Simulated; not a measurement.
# Ba2LaMoO6, revPBE: a self-consistent calculation at fixed positions

Program: an electronic-structure code (development build), plane waves with its own PAW datasets. The cell is a known structure type with other elements put in, at an estimated volume. It was generated, and needn't be a real material.

## Input

Lengths are in Å, energies in eV and positions fractional. Keys for the starting density, mixing and convergence are left out.

```yaml
crystal:
  lattice:
    - [0.0, 4.29292, 4.29292]
    - [4.29292, 0.0, 4.29292]
    - [4.29292, 4.29292, 0.0]
  atoms:
    - { symbol: Ba, position: [0.25, 0.25, 0.25] }
    - { symbol: Ba, position: [0.75, 0.75, 0.75] }
    - { symbol: La, position: [0.0, 0.0, 0.0] }
    - { symbol: Mo, position: [0.5, 0.5, 0.5] }
    - { symbol: O, position: [0.72814, 0.27186, 0.27186] }
    - { symbol: O, position: [0.27186, 0.72814, 0.27186] }
    - { symbol: O, position: [0.27186, 0.72814, 0.72814] }
    - { symbol: O, position: [0.72814, 0.27186, 0.72814] }
    - { symbol: O, position: [0.27186, 0.27186, 0.72814] }
    - { symbol: O, position: [0.72814, 0.72814, 0.27186] }
kpoints:
  mp_grid: { grid: [4, 4, 4], shift: [0.0, 0.0, 0.0] }
magnetization:
  spin_polarized: false
scf:
  occupations: { method: gaussian, width: 0.0543 }
  lower_state_search: "off"
hamiltonian:
  pseudopotentials: { kind: paw }
  xc: revpbe
basis:
  ecutwfc: 420
```

## Result

- Free energy: -26554.7826 eV per cell, -2655.4783 eV per atom (its zero depends on the PAW datasets)
- Energy extrapolated to zero smearing: -26554.7770 eV per cell
- Valence electrons: 81
- k-points at the start of the run: 8
- Spin: not polarised

Electrons near each atom are the smooth valence density's integral over a sphere (radii in Å: Ba 1.40, La 1.40, Mo 1.40, O 0.95). The spheres may overlap, only waves up to 11 Å⁻¹ are summed, and the values aren't ionic charges.

| Atom | Electrons |
|---|---|
| Ba 1 | 7.34 |
| Ba 2 | 7.34 |
| La 3 | 8.51 |
| Mo 4 | 13.50 |
| O 5 | 5.71 |
| O 6 | 5.71 |
| O 7 | 5.71 |
| O 8 | 5.71 |
| O 9 | 5.71 |
| O 10 | 5.71 |

Long-wave Fourier components of the smooth valence density, as the integral over the cell of the density times exp(-iG·r), in electrons:

| h k l | d, Å | Re | Im |
|---|---|---|---|
| 0 0 1 | 4.957 | -7.96 | 0.00 |
| 0 1 0 | 4.957 | -7.96 | 0.00 |
| 1 0 0 | 4.957 | -7.96 | 0.00 |
| 1 1 1 | 4.957 | -7.96 | 0.00 |
| 0 1 1 | 4.293 | 16.3 | 0.00 |
| 1 0 1 | 4.293 | 16.3 | 0.00 |
| 1 1 0 | 4.293 | 16.3 | 0.00 |
| 0 1 -1 | 3.036 | 10.3 | 0.00 |
| 1 0 -1 | 3.036 | 10.3 | 0.00 |
| 1 1 2 | 3.036 | 10.3 | 0.00 |
| 1 2 1 | 3.036 | 10.3 | 0.00 |
| 1 -1 0 | 3.036 | 10.3 | 0.00 |
| 2 1 1 | 3.036 | 10.3 | 0.00 |
| 0 1 2 | 2.589 | -2.24 | 0.00 |

This state isn't known to be the ground state.
